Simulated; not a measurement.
# TbW, r2SCAN: a self-consistent calculation at fixed positions

Program: an electronic-structure code (development build), plane waves with its own PAW datasets. The cell is a known structure type with other elements put in, at an estimated volume. It was generated, and needn't be a real material.

## Input

Lengths are in Å, energies in eV and positions fractional. Keys for the starting density, mixing and convergence are left out.

```yaml
crystal:
  lattice:
    - [3.60742, 0.0, 0.0]
    - [0.0, 3.60742, 0.0]
    - [0.0, 0.0, 3.60742]
  atoms:
    - { symbol: Tb, position: [0.0, 0.0, 0.0] }
    - { symbol: W, position: [0.5, 0.5, 0.5] }
kpoints:
  mp_grid: { grid: [5, 5, 5], shift: [0.5, 0.5, 0.5] }
magnetization:
  spin_polarized: false
scf:
  occupations: { method: fermi_dirac }
  lower_state_search: standard
hamiltonian:
  pseudopotentials: { kind: paw }
  xc: r2scan
basis:
  ecutwfc: 500
```

## Result

- Free energy: -20346.4061 eV per cell, -10173.2031 eV per atom (its zero depends on the PAW datasets)
- Energy extrapolated to zero smearing: -20346.3395 eV per cell
- Valence electrons: 33
- k-points at the start of the run: 63 (the crystal's symmetry wasn't imposed)
- Spin: not polarised

Electrons near each atom are the smooth valence density's integral over a sphere (radii in Å: Tb 1.40, W 1.40). The spheres may overlap, only waves up to 11 Å⁻¹ are summed, and the values aren't ionic charges.

| Atom | Electrons |
|---|---|
| Tb 1 | 16.91 |
| W 2 | 12.17 |

Long-wave Fourier components of the smooth valence density, as its integral over the cell times exp(-iG·r), in electrons:

| h k l | d, Å | Re | Im |
|---|---|---|---|
| 0 0 1 | 3.607 | 4.35 | 0.00 |
| 0 1 0 | 3.607 | 4.35 | 0.00 |
| 1 0 0 | 3.607 | 4.35 | 0.00 |
| 0 1 1 | 2.551 | 15.9 | 0.00 |
| 0 1 -1 | 2.551 | 15.9 | 0.00 |
| 1 0 1 | 2.551 | 15.9 | 0.00 |
| 1 0 -1 | 2.551 | 15.9 | 0.00 |
| 1 1 0 | 2.551 | 15.9 | 0.00 |
| 1 -1 0 | 2.551 | 15.9 | 0.00 |
| 1 1 1 | 2.083 | 3.88 | 0.00 |
| 1 1 -1 | 2.083 | 3.88 | 0.00 |
| 1 -1 1 | 2.083 | 3.88 | 0.00 |
| 1 -1 -1 | 2.083 | 3.88 | 0.00 |
| 0 0 2 | 1.804 | 9.72 | 0.00 |

This state isn't known to be the ground state.
